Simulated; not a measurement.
# Rh2Tl2, PBE with spin-orbit coupling: a self-consistent calculation at fixed positions

Program: an electronic-structure code (development build), plane waves with its own PAW datasets. The cell is a known structure type with other elements put in, then strained and with its atoms displaced. It was generated, and needn't be a real material.

## Input

Lengths are in Å, energies in eV and positions fractional. Keys for the starting density, mixing and convergence are left out.

```yaml
crystal:
  lattice:
    - [4.003111, -0.002857, 0.000592]
    - [-2.00403, 3.446286, -0.007849]
    - [0.000818, -0.012065, 5.507516]
  atoms:
    - { symbol: Rh, position: [0.043854, 0.043625, 0.993107], spin: 1, spin_axis: [0.00015, -0.00219, 1.0] }
    - { symbol: Rh, position: [0.034795, 0.012961, 0.519451], spin: 1, spin_axis: [0.00015, -0.00219, 1.0] }
    - { symbol: Tl, position: [0.305638, 0.648894, 0.239761] }
    - { symbol: Tl, position: [0.637005, 0.284958, 0.745011] }
kpoints:
  mp_grid: { grid: [5, 5, 3], shift: [0.0, 0.0, 0.0] }
magnetization:
  noncollinear: true
  spin_orbit: true
scf:
  occupations: { method: fermi_dirac }
hamiltonian:
  pseudopotentials: { kind: paw_fr }
  xc: pbe
basis:
  ecutwfc: 420
```

## Result

- Free energy: -35767.3860 eV per cell, -8941.8465 eV per atom (its zero depends on the PAW datasets)
- Energy extrapolated to zero smearing: -35767.3279 eV per cell
- Valence electrons: 60
- k-points at the start of the run: 75
- Spin: spinor wavefunctions, with every site's spin moment under 0.01 μB

Electrons near each atom are the smooth valence density's integral over a sphere (radii in Å: Rh 1.40, Tl 1.40). The spheres may overlap, only waves up to 11 Å⁻¹ are summed, and the values aren't ionic charges.

| Atom | Electrons |
|---|---|
| Rh 1 | 16.50 |
| Rh 2 | 16.46 |
| Tl 3 | 11.55 |
| Tl 4 | 11.69 |

Long-wave Fourier components of the smooth valence density, as its integral over the cell times exp(-iG·r), in electrons:

| h k l | d, Å | Re | Im |
|---|---|---|---|
| 0 0 1 | 5.508 | 0.44 | 2.44 |
| 1 -1 0 | 3.463 | 14.7 | -1.41 |
| 1 0 0 | 3.459 | 15.3 | -7.35 |
| 0 1 0 | 3.445 | 16.9 | -5.61 |
| 1 -1 1 | 2.935 | 11.2 | 3.39 |
| 1 0 -1 | 2.932 | 10.9 | -0.79 |
| 1 -1 -1 | 2.929 | -11.0 | 0.52 |
| 1 0 1 | 2.927 | -11.0 | -1.54 |
| 0 1 -1 | 2.926 | -12.6 | -5.68 |
| 0 1 1 | 2.915 | 11.6 | 2.77 |
| 0 0 2 | 2.754 | 7.05 | -2.76 |
| 1 -1 2 | 2.158 | 19.6 | -1.82 |
| 1 0 -2 | 2.156 | 19.1 | -2.08 |
| 0 1 -2 | 2.156 | 17.7 | -1.09 |

This state isn't known to be the ground state.
